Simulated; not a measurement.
# PSb, PBE: a self-consistent calculation at fixed positions

Program: an electronic-structure code (development build), plane waves with its own PAW datasets. The cell is a known structure type with other elements put in, at an estimated volume. It was generated, and needn't be a real material.

## Input

Lengths are in Å, energies in eV and positions fractional. Keys for the starting density, mixing and convergence are left out.

```yaml
crystal:
  lattice:
    - [0.0, 2.751221, 2.751221]
    - [2.751221, 0.0, 2.751221]
    - [2.751221, 2.751221, 0.0]
  atoms:
    - { symbol: P, position: [0.0, 0.0, 0.0] }
    - { symbol: Sb, position: [0.5, 0.5, 0.5] }
kpoints:
  mp_grid: { grid: [6, 6, 6], shift: [0.0, 0.0, 0.0] }
magnetization:
  spin_polarized: false
scf:
  occupations: { method: fermi_dirac }
  lower_state_search: "off"
hamiltonian:
  pseudopotentials: { kind: paw }
  xc: pbe
basis:
  ecutwfc: 420
```

## Result

- Free energy: -7239.8690 eV per cell, -3619.9345 eV per atom (its zero depends on the PAW datasets)
- Energy extrapolated to zero smearing: -7239.8572 eV per cell
- Valence electrons: 20
- k-points at the start of the run: 16
- Spin: not polarised

Electrons near each atom are the smooth valence density's integral over a sphere (radii in Å: P 1.39, Sb 1.40). The spheres may overlap, only waves up to 11 Å⁻¹ are summed, and the values aren't ionic charges.

| Atom | Electrons |
|---|---|
| P 1 | 4.52 |
| Sb 2 | 13.07 |

Long-wave Fourier components of the smooth valence density, as its integral over the cell times exp(-iG·r), in electrons:

| h k l | d, Å | Re | Im |
|---|---|---|---|
| 0 0 1 | 3.177 | -7.24 | 0.00 |
| 0 1 0 | 3.177 | -7.24 | 0.00 |
| 1 0 0 | 3.177 | -7.24 | 0.00 |
| 1 1 1 | 3.177 | -7.24 | 0.00 |
| 0 1 1 | 2.751 | 9.64 | 0.00 |
| 1 0 1 | 2.751 | 9.64 | 0.00 |
| 1 1 0 | 2.751 | 9.64 | 0.00 |
| 0 1 -1 | 1.945 | 5.87 | 0.00 |
| 1 0 -1 | 1.945 | 5.87 | 0.00 |
| 1 1 2 | 1.945 | 5.87 | 0.00 |
| 1 2 1 | 1.945 | 5.87 | 0.00 |
| 1 -1 0 | 1.945 | 5.87 | 0.00 |
| 2 1 1 | 1.945 | 5.87 | 0.00 |
| 1 1 -1 | 1.659 | -4.68 | 0.00 |

This state isn't known to be the ground state.
